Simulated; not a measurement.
# ThN, r2SCAN: a self-consistent calculation at fixed positions

Program: an electronic-structure code (development build), plane waves with its own PAW datasets. The cell is a known structure type with other elements put in, at an estimated volume. It was generated, and needn't be a real material.

## Input

Lengths are in Å, energies in eV and positions fractional. Keys for the starting density, mixing and convergence are left out.

```yaml
crystal:
  lattice:
    - [0.0, 2.572896, 2.572896]
    - [2.572896, 0.0, 2.572896]
    - [2.572896, 2.572896, 0.0]
  atoms:
    - { symbol: Th, position: [0.0, 0.0, 0.0] }
    - { symbol: "N", position: [0.5, 0.5, 0.5] }
kpoints:
  mp_grid: { grid: [6, 6, 6], shift: [0.0, 0.0, 0.0] }
magnetization:
  spin_polarized: false
scf:
  occupations: { method: fermi_dirac }
  lower_state_search: "off"
hamiltonian:
  pseudopotentials: { kind: paw }
  xc: r2scan
basis:
  ecutwfc: 500
```

## Result

- Free energy: -13632.8792 eV per cell, -6816.4396 eV per atom (its zero depends on the PAW datasets)
- Energy extrapolated to zero smearing: -13632.8721 eV per cell
- Valence electrons: 17
- k-points at the start of the run: 16
- Spin: not polarised

Electrons near each atom are the smooth valence density's integral over a sphere (radii in Å: Th 1.40, N 1.02). The spheres may overlap, only waves up to 11 Å⁻¹ are summed, and the values aren't ionic charges.

| Atom | Electrons |
|---|---|
| Th 1 | 8.66 |
| N 2 | 4.89 |

Long-wave Fourier components of the smooth valence density, as its integral over the cell times exp(-iG·r), in electrons:

| h k l | d, Å | Re | Im |
|---|---|---|---|
| 0 0 1 | 2.971 | 0.29 | 0.00 |
| 0 1 0 | 2.971 | 0.29 | 0.00 |
| 1 0 0 | 2.971 | 0.29 | 0.00 |
| 1 1 1 | 2.971 | 0.29 | 0.00 |
| 0 1 1 | 2.573 | 5.71 | 0.00 |
| 1 0 1 | 2.573 | 5.71 | 0.00 |
| 1 1 0 | 2.573 | 5.71 | 0.00 |
| 0 1 -1 | 1.819 | 2.21 | 0.00 |
| 1 0 -1 | 1.819 | 2.21 | 0.00 |
| 1 1 2 | 1.819 | 2.21 | 0.00 |
| 1 2 1 | 1.819 | 2.21 | 0.00 |
| 1 -1 0 | 1.819 | 2.21 | 0.00 |
| 2 1 1 | 1.819 | 2.21 | 0.00 |
| 0 1 2 | 1.552 | -1.17 | 0.00 |

This state isn't known to be the ground state.
